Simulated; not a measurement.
# Sb2IrMnTeYb, r2SCAN: a self-consistent calculation at fixed positions

Program: an electronic-structure code (development build), plane waves with its own PAW datasets. The cell is a stack of two films. It was generated, and needn't be a real material.

## Input

Lengths are in Å, energies in eV and positions fractional. Keys for the starting density, mixing and convergence are left out.

```yaml
crystal:
  lattice:
    - [4.124525, 0.090194, -0.01028]
    - [0.134396, 6.176092, -0.014152]
    - [-0.015873, -0.014665, 6.41079]
  atoms:
    - { symbol: Sb, position: [0.269065, 0.184686, 0.176379] }
    - { symbol: Ir, position: [0.798653, 0.427228, 0.188694] }
    - { symbol: Mn, position: [0.279204, 0.655111, 0.19376] }
    - { symbol: Te, position: [0.849432, 0.542206, 0.498229] }
    - { symbol: Yb, position: [0.86186, 0.845864, 0.847829] }
    - { symbol: Sb, position: [0.307908, 0.142266, 0.650433] }
kpoints:
  mp_grid: { grid: [5, 3, 3], shift: [0.5, 0.5, 0.0] }
magnetization:
  spin_polarized: false
scf:
  occupations: { method: gaussian, width: 0.1581 }
  lower_state_search: standard
hamiltonian:
  pseudopotentials: { kind: paw }
  xc: r2scan
basis:
  ecutwfc: 500
```

## Result

- Free energy: -49647.0401 eV per cell, -8274.5067 eV per atom (its zero depends on the PAW datasets)
- Energy extrapolated to zero smearing: -49646.9915 eV per cell
- Valence electrons: 102
- k-points at the start of the run: 23
- Spin: not polarised

Electrons near each atom are the smooth valence density's integral over a sphere (radii in Å: Sb 1.40, Ir 1.40, Mn 1.40, Te 1.40, Yb 1.40). The spheres may overlap, only waves up to 11 Å⁻¹ are summed, and the values aren't ionic charges.

| Atom | Electrons |
|---|---|
| Sb 1 | 13.25 |
| Ir 2 | 16.67 |
| Mn 3 | 14.36 |
| Te 4 | 14.65 |
| Yb 5 | 22.03 |
| Sb 6 | 13.07 |

Long-wave Fourier components of the smooth valence density, as its integral over the cell times exp(-iG·r), in electrons:

| h k l | d, Å | Re | Im |
|---|---|---|---|
| 0 0 1 | 6.411 | 7.04 | -10.3 |
| 0 1 0 | 6.172 | -8.82 | 3.97 |
| 0 1 -1 | 4.456 | 20.1 | -20.5 |
| 0 1 1 | 4.436 | -1.94 | 36.6 |
| 1 0 0 | 4.122 | 15.6 | 3.03 |
| 1 1 0 | 3.499 | -19.7 | -2.07 |
| 1 0 -1 | 3.474 | 15.2 | -5.75 |
| 1 0 1 | 3.459 | -9.97 | 6.69 |
| 1 -1 0 | 3.361 | 11.4 | -24.8 |
| 0 0 2 | 3.205 | -20.3 | -14.5 |
| 0 2 0 | 3.086 | -3.33 | -6.55 |
| 1 1 -1 | 3.080 | 28.6 | 26.6 |
| 1 1 1 | 3.063 | -8.67 | 0.25 |
| 1 -1 -1 | 2.978 | 4.72 | -13.5 |

This state isn't known to be the ground state.
